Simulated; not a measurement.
# Pu2Sb2, r2SCAN: a self-consistent calculation at fixed positions

Program: an electronic-structure code (development build), plane waves with its own PAW datasets. The cell is a known structure type with other elements put in, at an estimated volume. It was generated, and needn't be a real material.

## Input

Lengths are in Å, energies in eV and positions fractional. Keys for the starting density, mixing and convergence are left out.

```yaml
crystal:
  lattice:
    - [6.28392913, 3.14196457, 3.14196457]
    - [3.14196457, 6.28392913, 3.14196457]
    - [3.14196457, 3.14196457, 6.28392913]
  atoms:
    - { symbol: Pu, position: [0.0, 0.0, 0.0], spin: 5.0 }
    - { symbol: Pu, position: [0.5, 0.5, 0.5], spin: 5.0 }
    - { symbol: Sb, position: [0.25, 0.25, 0.25] }
    - { symbol: Sb, position: [0.75, 0.75, 0.75] }
kpoints:
  mp_grid: { grid: [5, 5, 5], shift: [0.0, 0.0, 0.0] }
magnetization:
  spin_polarized: true
scf:
  occupations: { method: gaussian, width: 0.0511 }
hamiltonian:
  pseudopotentials: { kind: paw }
  xc: r2scan
basis:
  ecutwfc: 500
```

## Result

- Free energy: -43159.3057 eV per cell, -10789.8264 eV per atom (its zero depends on the PAW datasets)
- Energy extrapolated to zero smearing: -43159.3036 eV per cell
- Valence electrons: 62
- k-points at the start of the run: 63 (the crystal's symmetry wasn't imposed)
- Spin: collinear
- Total spin moment of the cell: about 10.0 μB

Electrons near each atom are the smooth valence density's integral over a sphere (radii in Å: Pu 1.40, Sb 1.40). The spheres may overlap, only waves up to 11 Å⁻¹ are summed, and the values aren't ionic charges. The spin moments are the program's own, from other spheres that don't overlap.

| Atom | Electrons | Spin moment, μB |
|---|---|---|
| Pu 1 | 13.17 | 4.90 |
| Pu 2 | 13.17 | 4.90 |
| Sb 3 | 13.36 | -0.17 |
| Sb 4 | 13.36 | -0.17 |

Long-wave Fourier components of the smooth valence density, as the integral over the cell of the density times exp(-iG·r), in electrons:

| h k l | d, Å | Re | Im |
|---|---|---|---|
| 2 2 2 | 3.628 | -2.31 | 0.00 |
| 1 1 0 | 3.628 | -2.36 | 0.00 |
| 0 1 1 | 3.628 | -2.35 | 0.00 |
| 1 0 1 | 3.628 | -2.34 | 0.00 |
| 1 1 2 | 3.142 | 34.3 | 0.00 |
| 1 2 1 | 3.142 | 34.2 | 0.00 |
| 2 1 1 | 3.142 | 34.2 | 0.00 |
| 1 2 2 | 2.883 | 0.08 | 0.00 |
| 2 1 2 | 2.883 | -0.08 | 0.00 |
| 3 2 2 | 2.419 | -0.09 | 0.00 |
| 2 3 2 | 2.419 | 0.09 | 0.00 |
| 3 2 3 | 2.222 | 22.3 | 0.00 |
| 2 3 3 | 2.222 | 22.3 | 0.00 |
| 3 3 2 | 2.222 | 22.2 | 0.00 |

This state isn't known to be the ground state. An open f shell has many self-consistent states, and a run often ends in a higher one.
